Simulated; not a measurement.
# In2Ge4Er4, PBE: a self-consistent calculation at fixed positions

Program: an electronic-structure code (development build), plane waves with its own PAW datasets. The cell is a known structure type with other elements put in, at an estimated volume. It was generated, and needn't be a real material.

## Input

Lengths are in Å, energies in eV and positions fractional. Keys for the starting density, mixing and convergence are left out.

```yaml
crystal:
  lattice:
    - [7.387304, 0.0, 0.0]
    - [0.0, 7.387304, 0.0]
    - [0.0, 0.0, 4.263392]
  atoms:
    - { symbol: In, position: [0.0, 0.0, 0.0] }
    - { symbol: In, position: [0.5, 0.5, 0.0] }
    - { symbol: Ge, position: [0.38147, 0.88147, 0.0] }
    - { symbol: Ge, position: [0.11853, 0.38147, 0.0] }
    - { symbol: Ge, position: [0.61853, 0.11853, 0.0] }
    - { symbol: Ge, position: [0.88147, 0.61853, 0.0] }
    - { symbol: Er, position: [0.17917, 0.67917, 0.5], spin: 3.0 }
    - { symbol: Er, position: [0.32083, 0.17917, 0.5], spin: 3.0 }
    - { symbol: Er, position: [0.82083, 0.32083, 0.5], spin: 3.0 }
    - { symbol: Er, position: [0.67917, 0.82083, 0.5], spin: 3.0 }
kpoints:
  mp_grid: { grid: [3, 3, 4], shift: [0.0, 0.0, 0.0] }
magnetization:
  spin_polarized: true
  magnetic_field: -242.01
scf:
  occupations: { method: fermi_dirac, width: 0.1075 }
hamiltonian:
  pseudopotentials: { kind: paw }
  xc: pbe
basis:
  ecutwfc: 420
```

## Result

- Free energy: -76731.5265 eV per cell, -7673.1527 eV per atom (its zero depends on the PAW datasets)
- Energy extrapolated to zero smearing: -76731.2056 eV per cell
- Valence electrons: 170
- k-points at the start of the run: 19 (the crystal's symmetry wasn't imposed)
- Spin: collinear
- Total spin moment of the cell: about -10.3 μB

Electrons near each atom are the smooth valence density's integral over a sphere (radii in Å: In 1.40, Ge 1.40, Er 1.40). The spheres may overlap, only waves up to 11 Å⁻¹ are summed, and the values aren't ionic charges. The spin moments are the program's own, from other spheres that don't overlap.

| Atom | Electrons | Spin moment, μB |
|---|---|---|
| In 1 | 11.41 | 0.00 |
| In 2 | 11.41 | 0.00 |
| Ge 3 | 13.08 | 0.00 |
| Ge 4 | 13.08 | 0.00 |
| Ge 5 | 13.08 | 0.00 |
| Ge 6 | 13.08 | 0.00 |
| Er 7 | 19.92 | -2.54 |
| Er 8 | 19.92 | -2.54 |
| Er 9 | 19.92 | -2.54 |
| Er 10 | 19.92 | -2.54 |

Long-wave Fourier components of the smooth valence density, as its integral over the cell times exp(-iG·r), in electrons:

| h k l | d, Å | Re | Im |
|---|---|---|---|
| 1 1 0 | 5.224 | -19.0 | 0.00 |
| 1 -1 0 | 5.224 | -19.0 | 0.00 |
| 0 0 1 | 4.263 | -4.59 | 0.00 |
| 0 2 0 | 3.694 | -19.7 | 0.00 |
| 2 0 0 | 3.694 | -19.7 | 0.00 |
| 1 2 0 | 3.304 | -15.2 | 0.00 |
| 1 -2 0 | 3.304 | 15.2 | 0.00 |
| 2 1 0 | 3.304 | 15.2 | 0.00 |
| 2 -1 0 | 3.304 | -15.2 | 0.00 |
| 1 1 1 | 3.303 | 5.65 | 0.00 |
| 1 1 -1 | 3.303 | 5.65 | 0.00 |
| 1 -1 1 | 3.303 | 5.65 | 0.00 |
| 1 -1 -1 | 3.303 | 5.65 | 0.00 |
| 0 2 1 | 2.792 | 51.7 | 0.00 |

This state isn't known to be the ground state. An open f shell has many self-consistent states, and a run often ends in a higher one.
